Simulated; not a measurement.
# ZnP2K4, PBE: a self-consistent calculation at fixed positions

Program: an electronic-structure code (development build), plane waves with its own PAW datasets. The cell matches entry 7222947 of the Crystallography Open Database, at 0.998 times its volume per atom.

## Input

Lengths are in Å, energies in eV and positions fractional. Keys for the starting density, mixing and convergence are left out.

```yaml
crystal:
  lattice:
    - [5.66053, 0.0, 0.0]
    - [-2.830265, 4.902165, 0.0]
    - [0.0, -3.268107, 8.695]
  atoms:
    - { symbol: Zn, position: [0.0, 0.0, 0.0] }
    - { symbol: P, position: [0.0845, 0.169, 0.2535] }
    - { symbol: P, position: [0.9155, 0.831, 0.7465] }
    - { symbol: K, position: [0.3894, 0.7788, 0.1682] }
    - { symbol: K, position: [0.6106, 0.2212, 0.8318] }
    - { symbol: K, position: [0.2086, 0.4172, 0.6258] }
    - { symbol: K, position: [0.7914, 0.5828, 0.3742] }
kpoints:
  mp_grid: { grid: [4, 4, 2], shift: [0.0, 0.0, 0.0] }
magnetization:
  spin_polarized: false
scf:
  occupations: { method: fermi_dirac }
  lower_state_search: "off"
hamiltonian:
  pseudopotentials: { kind: paw }
  xc: pbe
basis:
  ecutwfc: 420
```

## Result

- Free energy: -10984.4499 eV per cell, -1569.2071 eV per atom (its zero depends on the PAW datasets)
- Energy extrapolated to zero smearing: -10984.4486 eV per cell
- Valence electrons: 58
- k-points at the start of the run: 14
- Spin: not polarised

Electrons near each atom are the smooth valence density's integral over a sphere (radii in Å: Zn 1.40, P 1.39, K 1.40). The spheres may overlap, only waves up to 11 Å⁻¹ are summed, and the values aren't ionic charges.

| Atom | Electrons |
|---|---|
| Zn 1 | 11.48 |
| P 2 | 4.44 |
| P 3 | 4.44 |
| K 4 | 7.84 |
| K 5 | 7.84 |
| K 6 | 7.83 |
| K 7 | 7.83 |

Long-wave Fourier components of the smooth valence density, as its integral over the cell times exp(-iG·r), in electrons:

| h k l | d, Å | Re | Im |
|---|---|---|---|
| 0 0 1 | 8.695 | 7.73 | 0.00 |
| 0 1 -1 | 4.818 | 9.62 | 0.00 |
| 1 0 0 | 4.818 | 9.62 | 0.00 |
| 1 -1 0 | 4.818 | 9.62 | 0.00 |
| 0 1 0 | 4.589 | 4.27 | 0.00 |
| 1 0 -1 | 4.589 | 4.27 | 0.00 |
| 1 -1 1 | 4.589 | 4.27 | 0.00 |
| 0 0 2 | 4.348 | -3.92 | 0.00 |
| 0 1 -2 | 3.918 | 1.11 | 0.00 |
| 1 0 1 | 3.918 | 1.11 | 0.00 |
| 1 -1 -1 | 3.918 | 1.11 | 0.00 |
| 0 1 1 | 3.572 | 26.8 | 0.00 |
| 1 0 -2 | 3.572 | 26.8 | 0.00 |
| 1 -1 2 | 3.572 | 26.8 | 0.00 |

This state isn't known to be the ground state.
